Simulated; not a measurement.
# Cl6Bi2Zr, a composed functional: a self-consistent calculation at fixed positions

Program: an electronic-structure code (development build), plane waves with its own PAW datasets. The cell is a known structure type with other elements put in, at an estimated volume. It was generated, and needn't be a real material.

## Input

Lengths are in Å, energies in eV and positions fractional. Keys for the starting density, mixing and convergence are left out.

```yaml
crystal:
  lattice:
    - [6.871568, 0.0, 0.0]
    - [-3.435784, 5.950957, 0.0]
    - [0.0, 0.0, 5.376779]
  atoms:
    - { symbol: Cl, position: [0.167, 0.833, 0.206] }
    - { symbol: Cl, position: [0.167, 0.334, 0.206] }
    - { symbol: Cl, position: [0.666, 0.833, 0.206] }
    - { symbol: Cl, position: [0.833, 0.167, 0.794] }
    - { symbol: Cl, position: [0.334, 0.167, 0.794] }
    - { symbol: Cl, position: [0.833, 0.666, 0.794] }
    - { symbol: Bi, position: [0.3333, 0.6667, 0.691] }
    - { symbol: Bi, position: [0.6667, 0.3333, 0.309] }
    - { symbol: Zr, position: [0.0, 0.0, 0.0] }
kpoints:
  mp_grid: { grid: [3, 3, 4], shift: [0.0, 0.0, 0.5] }
magnetization:
  spin_polarized: false
scf:
  occupations: { method: methfessel_paxton, width: 0.2194 }
  lower_state_search: "off"
hamiltonian:
  pseudopotentials: { kind: paw }
  xc: { exchange: r2scan, correlation: pbe }
basis:
  ecutwfc: 500
```

## Result

- Free energy: -35520.6221 eV per cell, -3946.7358 eV per atom (its zero depends on the PAW datasets)
- Energy extrapolated to zero smearing: -35520.6210 eV per cell
- Valence electrons: 84
- k-points at the start of the run: 12
- Spin: not polarised

Electrons near each atom are the smooth valence density's integral over a sphere (radii in Å: Cl 1.28, Bi 1.40, Zr 1.40). The spheres may overlap, only waves up to 11 Å⁻¹ are summed, and the values aren't ionic charges.

| Atom | Electrons |
|---|---|
| Cl 1 | 6.37 |
| Cl 2 | 6.37 |
| Cl 3 | 6.37 |
| Cl 4 | 6.37 |
| Cl 5 | 6.37 |
| Cl 6 | 6.37 |
| Bi 7 | 12.50 |
| Bi 8 | 12.50 |
| Zr 9 | 10.76 |

Long-wave Fourier components of the smooth valence density, as its integral over the cell times exp(-iG·r), in electrons:

| h k l | d, Å | Re | Im |
|---|---|---|---|
| 0 1 0 | 5.951 | 3.19 | 0.00 |
| 1 0 0 | 5.951 | 3.19 | 0.00 |
| 1 -1 0 | 5.951 | 3.18 | 0.00 |
| 0 0 1 | 5.377 | 9.89 | 0.00 |
| 0 1 1 | 3.990 | 4.34 | 0.00 |
| 0 1 -1 | 3.990 | 20.8 | 0.00 |
| 1 0 1 | 3.990 | 20.8 | 0.00 |
| 1 0 -1 | 3.990 | 4.34 | 0.00 |
| 1 -1 1 | 3.990 | 4.35 | 0.00 |
| 1 -1 -1 | 3.990 | 20.8 | 0.00 |
| 1 1 0 | 3.436 | 15.9 | 0.00 |
| 1 -2 0 | 3.436 | 15.9 | 0.00 |
| 2 -1 0 | 3.436 | 15.9 | 0.00 |
| 0 2 0 | 2.975 | -12.3 | 0.00 |

This state isn't known to be the ground state.
